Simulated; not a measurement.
# Cl12Hf2Fe2Br, PBE: a self-consistent calculation at fixed positions

Program: an electronic-structure code (development build), plane waves with its own PAW datasets. The cell is a crystal's, with a point defect. It was generated, and needn't be a real material.

## Input

Lengths are in Å, energies in eV and positions fractional. Keys for the starting density, mixing and convergence are left out.

```yaml
crystal:
  lattice:
    - [2.971492, 5.604351, 0.130872]
    - [-3.193773, 5.732685, 0.14381]
    - [-0.024289, 0.297738, 12.021361]
  atoms:
    - { symbol: Cl, position: [0.331418, 0.986279, 0.631904] }
    - { symbol: Cl, position: [0.684581, 0.338323, 0.627496] }
    - { symbol: Cl, position: [0.967524, 0.707881, 0.633396] }
    - { symbol: Cl, position: [0.671736, 0.991167, 0.856472] }
    - { symbol: Cl, position: [0.967151, 0.315263, 0.868725] }
    - { symbol: Cl, position: [0.338296, 0.686278, 0.869327] }
    - { symbol: Cl, position: [0.68127, 0.018297, 0.359163] }
    - { symbol: Cl, position: [0.320236, 0.661256, 0.364545] }
    - { symbol: Cl, position: [0.028356, 0.313928, 0.368511] }
    - { symbol: Cl, position: [0.292842, 0.042796, 0.14354] }
    - { symbol: Cl, position: [0.019621, 0.644747, 0.136939] }
    - { symbol: Cl, position: [0.658742, 0.33097, 0.125355] }
    - { symbol: Hf, position: [0.667243, 0.657004, 0.749257] }
    - { symbol: Hf, position: [0.315922, 0.343229, 0.252408] }
    - { symbol: Fe, position: [0.986678, 0.038985, 0.752564] }
    - { symbol: Fe, position: [0.995124, 0.015934, 0.247418] }
    - { symbol: Br, position: [0.654446, 0.630781, 0.045858] }
kpoints:
  mp_grid: { grid: [4, 3, 2], shift: [0.5, 0.0, 0.5] }
magnetization:
  spin_polarized: false
scf:
  occupations: { method: fermi_dirac }
  lower_state_search: "off"
hamiltonian:
  pseudopotentials: { kind: paw }
  xc: pbe
basis:
  ecutwfc: 420
```

## Result

- Free energy: -56155.7818 eV per cell, -3303.2813 eV per atom (its zero depends on the PAW datasets)
- Energy extrapolated to zero smearing: -56155.6245 eV per cell
- Valence electrons: 175
- k-points at the start of the run: 12
- Spin: not polarised

Electrons near each atom are the smooth valence density's integral over a sphere (radii in Å: Cl 1.28, Hf 1.40, Fe 1.40, Br 1.40). The spheres may overlap, only waves up to 11 Å⁻¹ are summed, and the values aren't ionic charges.

| Atom | Electrons |
|---|---|
| Cl 1 | 6.23 |
| Cl 2 | 6.21 |
| Cl 3 | 6.21 |
| Cl 4 | 6.20 |
| Cl 5 | 6.30 |
| Cl 6 | 6.26 |
| Cl 7 | 6.26 |
| Cl 8 | 6.20 |
| Cl 9 | 6.26 |
| Cl 10 | 6.31 |
| Cl 11 | 6.32 |
| Cl 12 | 6.37 |
| Hf 13 | 23.87 |
| Hf 14 | 24.07 |
| Fe 15 | 15.39 |
| Fe 16 | 15.35 |
| Br 17 | 6.27 |

Long-wave Fourier components of the smooth valence density, as its integral over the cell times exp(-iG·r), in electrons:

| h k l | d, Å | Re | Im |
|---|---|---|---|
| 0 0 1 | 12.011 | 5.90 | -2.26 |
| 0 0 2 | 6.005 | -78.2 | -2.55 |
| 1 1 0 | 5.660 | 7.57 | -10.5 |
| 0 1 0 | 5.506 | 1.57 | -2.46 |
| 1 0 0 | 5.322 | 7.40 | 5.07 |
| 1 1 1 | 5.219 | 40.8 | -2.55 |
| 0 1 1 | 5.055 | -40.1 | 5.07 |
| 1 1 -1 | 5.026 | -40.4 | -9.22 |
| 0 1 -1 | 4.956 | 32.5 | 0.04 |
| 1 0 1 | 4.904 | -44.5 | 1.59 |
| 1 0 -1 | 4.829 | 39.7 | 6.32 |
| 1 1 2 | 4.223 | -8.21 | 1.37 |
| 0 1 2 | 4.112 | -5.41 | 8.69 |
| 1 0 2 | 4.025 | -7.28 | 3.11 |

This state isn't known to be the ground state.
